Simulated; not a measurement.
# GdEr2FeO5, PBE: a self-consistent calculation at fixed positions

Program: an electronic-structure code (development build), plane waves with its own PAW datasets. The cell is a known structure type with other elements put in, at an estimated volume. It was generated, and needn't be a real material.

## Input

Lengths are in Å, energies in eV and positions fractional. Keys for the starting density, mixing and convergence are left out.

```yaml
crystal:
  lattice:
    - [0.0, 5.66175243, 0.0]
    - [3.66394816, 0.0, 0.0]
    - [1.83197458, 2.83087621, -5.60336793]
  atoms:
    - { symbol: Gd, position: [0.0, 0.0, 0.0], spin: 7.0 }
    - { symbol: Er, position: [0.7038, 0.2038, 0.5924], spin: 3.0 }
    - { symbol: Er, position: [0.2962, 0.7962, 0.4076], spin: 3.0 }
    - { symbol: Fe, position: [0.5, 0.5, 0.0], spin: 4.0 }
    - { symbol: O, position: [0.5, 0.0, 0.0], spin: 0.0 }
    - { symbol: O, position: [0.107, 0.348, 0.304], spin: 0.0 }
    - { symbol: O, position: [0.589, 0.348, 0.304], spin: 0.0 }
    - { symbol: O, position: [0.893, 0.652, 0.696], spin: 0.0 }
    - { symbol: O, position: [0.411, 0.652, 0.696], spin: 0.0 }
kpoints:
  mp_grid: { grid: [4, 5, 3], shift: [0.5, 0.0, 0.0] }
magnetization:
  spin_polarized: true
scf:
  occupations: { method: fermi_dirac, width: 0.0112 }
hamiltonian:
  pseudopotentials: { kind: paw }
  xc: pbe
total_charge: -1
basis:
  ecutwfc: 420
```

## Result

- Free energy: -40818.6360 eV per cell, -4535.4040 eV per atom (its zero depends on the PAW datasets)
- Energy extrapolated to zero smearing: -40818.6326 eV per cell
- Valence electrons: 109
- k-points at the start of the run: 30
- Spin: collinear
- Total spin moment of the cell: about -0.9 μB

Electrons near each atom are the smooth valence density's integral over a sphere (radii in Å: Gd 1.40, Er 1.40, Fe 1.40, O 0.95). The spheres may overlap, only waves up to 11 Å⁻¹ are summed, and the values aren't ionic charges. The spin moments are the program's own, from other spheres that don't overlap.

| Atom | Electrons | Spin moment, μB |
|---|---|---|
| Gd 1 | 15.74 | 6.83 |
| Er 2 | 20.37 | -2.58 |
| Er 3 | 20.37 | -2.58 |
| Fe 4 | 16.55 | -2.38 |
| O 5 | 5.87 | -0.11 |
| O 6 | 5.71 | -0.06 |
| O 7 | 5.71 | -0.06 |
| O 8 | 5.71 | -0.06 |
| O 9 | 5.71 | -0.06 |

Long-wave Fourier components of the smooth valence density, as its integral over the cell times exp(-iG·r), in electrons:

| h k l | d, Å | Re | Im |
|---|---|---|---|
| 0 0 1 | 5.603 | -4.58 | 0.00 |
| 1 0 0 | 5.053 | -16.4 | 0.00 |
| 1 0 1 | 5.053 | -16.4 | 0.00 |
| 0 1 0 | 3.482 | 1.95 | 0.00 |
| 0 1 1 | 3.482 | 1.95 | 0.00 |
| 1 0 2 | 3.118 | 18.4 | 0.00 |
| 1 0 -1 | 3.118 | 18.4 | 0.00 |
| 1 1 1 | 3.076 | -10.9 | 0.00 |
| 1 -1 0 | 3.076 | -10.9 | 0.00 |
| 2 0 1 | 2.831 | 36.0 | 0.00 |
| 0 0 2 | 2.802 | 22.8 | 0.00 |
| 1 1 0 | 2.696 | 38.4 | 0.00 |
| 1 -1 1 | 2.696 | 38.4 | 0.00 |
| 1 1 2 | 2.696 | 38.4 | 0.00 |

This state isn't known to be the ground state. An open f shell has many self-consistent states, and a run often ends in a higher one.
